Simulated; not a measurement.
# Cd2Hg2O4, LC-ωPBE: a self-consistent calculation at fixed positions

Program: an electronic-structure code (development build), plane waves with its own PAW datasets. The cell is strained, with displaced atoms. It was generated, and needn't be a real material.

## Input

Lengths are in Å, energies in eV and positions fractional. Keys for the starting density, mixing and convergence are left out.

```yaml
crystal:
  lattice:
    - [2.975903, 5.219469, -0.220663]
    - [2.889412, -1.690272, 0.000555]
    - [0.235215, 0.189852, -5.644595]
  atoms:
    - { symbol: Cd, position: [0.951731, 0.007386, 0.029176] }
    - { symbol: Cd, position: [0.507962, 0.475168, 0.002522] }
    - { symbol: Hg, position: [0.253634, 0.756801, 0.5179] }
    - { symbol: Hg, position: [0.760203, 0.220231, 0.49632] }
    - { symbol: O, position: [0.157701, 0.479072, 0.242187] }
    - { symbol: O, position: [0.656367, 0.074672, 0.197037] }
    - { symbol: O, position: [0.334652, 0.004826, 0.788595] }
    - { symbol: O, position: [0.819476, 0.504743, 0.790776] }
kpoints:
  mp_grid: { grid: [2, 4, 2], shift: [0, 0, 0] }
magnetization:
  spin_polarized: false
scf:
  occupations: { method: methfessel_paxton, width: 0.2159 }
hamiltonian:
  pseudopotentials: { kind: paw }
  xc: lc_wpbe
basis:
  ecutwfc: 420
```

## Result

The hybrid ran on the mesh above. Its free energy and density were then corrected to a 3×5×3 mesh, by adding the change that a PBE run showed between the two meshes.

- Free energy: -46378.6992 eV per cell, -5797.3374 eV per atom (its zero depends on the PAW datasets)
- Valence electrons: 104
- k-points at the start of the run: 12
- Spin: not polarised

Electrons near each atom are the smooth valence density's integral over a sphere (radii in Å: Cd 1.40, Hg 1.40, O 0.95). The spheres may overlap, only waves up to 11 Å⁻¹ are summed, and the values aren't ionic charges.

| Atom | Electrons |
|---|---|
| Cd 1 | 18.84 |
| Cd 2 | 18.91 |
| Hg 3 | 19.05 |
| Hg 4 | 18.88 |
| O 5 | 5.67 |
| O 6 | 5.86 |
| O 7 | 5.74 |
| O 8 | 5.71 |

Long-wave Fourier components of the smooth valence density, as its integral over the cell times exp(-iG·r), in electrons:

| h k l | d, Å | Re | Im |
|---|---|---|---|
| 1 0 0 | 5.989 | -0.59 | 6.26 |
| 0 0 1 | 5.630 | 5.46 | -1.95 |
| 1 0 1 | 4.292 | -0.05 | 3.61 |
| 1 0 -1 | 3.936 | -4.82 | 9.70 |
| 0 1 0 | 3.347 | 2.74 | -5.49 |
| 2 0 0 | 2.995 | -8.93 | 7.56 |
| 1 -1 0 | 2.938 | -8.31 | 2.84 |
| 1 1 0 | 2.906 | 42.1 | 5.47 |
| 0 1 1 | 2.902 | -6.12 | -4.98 |
| 0 1 -1 | 2.852 | 2.38 | -1.84 |
| 0 0 2 | 2.815 | 32.8 | -6.06 |
| 2 0 1 | 2.744 | 30.8 | -0.47 |
| 1 1 1 | 2.647 | 15.2 | 1.27 |
| 1 0 2 | 2.637 | -1.03 | 2.27 |

This state isn't known to be the ground state.
